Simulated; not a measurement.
# SnBaGaH, PBE: a self-consistent calculation at fixed positions

Program: an electronic-structure code (development build), plane waves with its own PAW datasets. The cell is a known structure type with other elements put in, then strained and with its atoms displaced. It was generated, and needn't be a real material.

## Input

Lengths are in Å, energies in eV and positions fractional. Keys for the starting density, mixing and convergence are left out.

```yaml
crystal:
  lattice:
    - [2.317034, 3.780841, -0.067782]
    - [-2.227264, 3.729013, 0.037524]
    - [-0.126081, -0.020916, 5.617183]
  atoms:
    - { symbol: Sn, position: [0.343868, 0.348376, 0.440555] }
    - { symbol: Ba, position: [0.997874, 0.060159, 0.973295] }
    - { symbol: Ga, position: [0.666026, 0.690273, 0.551587] }
    - { symbol: H, position: [0.693511, 0.648214, 0.858346] }
kpoints:
  mp_grid: { grid: [5, 5, 3], shift: [0.0, 0.5, 0.5] }
magnetization:
  spin_polarized: false
scf:
  occupations: { method: fermi_dirac }
  lower_state_search: "off"
hamiltonian:
  pseudopotentials: { kind: paw }
  xc: pbe
basis:
  ecutwfc: 420
```

## Result

- Free energy: -15774.4119 eV per cell, -3943.6030 eV per atom (its zero depends on the PAW datasets)
- Energy extrapolated to zero smearing: -15774.4112 eV per cell
- Valence electrons: 38
- k-points at the start of the run: 38
- Spin: not polarised

Electrons near each atom are the smooth valence density's integral over a sphere (radii in Å: Sn 1.40, Ba 1.40, Ga 1.40, H 0.66). The spheres may overlap, only waves up to 11 Å⁻¹ are summed, and the values aren't ionic charges.

| Atom | Electrons |
|---|---|
| Sn 1 | 12.42 |
| Ba 2 | 7.37 |
| Ga 3 | 12.21 |
| H 4 | 0.69 |

Long-wave Fourier components of the smooth valence density, as its integral over the cell times exp(-iG·r), in electrons:

| h k l | d, Å | Re | Im |
|---|---|---|---|
| 0 0 1 | 5.613 | -14.4 | 1.25 |
| 1 0 0 | 3.925 | -5.99 | 1.44 |
| 0 1 0 | 3.846 | -5.42 | 0.30 |
| 1 1 0 | 3.754 | -5.71 | -1.25 |
| 1 0 -1 | 3.284 | 18.8 | -1.22 |
| 0 1 1 | 3.225 | 5.57 | -1.74 |
| 1 0 1 | 3.154 | 6.62 | 0.12 |
| 1 1 -1 | 3.131 | 5.43 | -1.69 |
| 0 1 -1 | 3.122 | 16.3 | -3.66 |
| 1 1 1 | 3.110 | 17.2 | -2.57 |
| 0 0 2 | 2.806 | 15.2 | 1.56 |
| 1 0 -2 | 2.331 | -10.9 | 1.06 |
| 0 1 2 | 2.306 | 4.27 | 0.81 |
| 1 -1 0 | 2.270 | 15.7 | 1.80 |

This state isn't known to be the ground state.
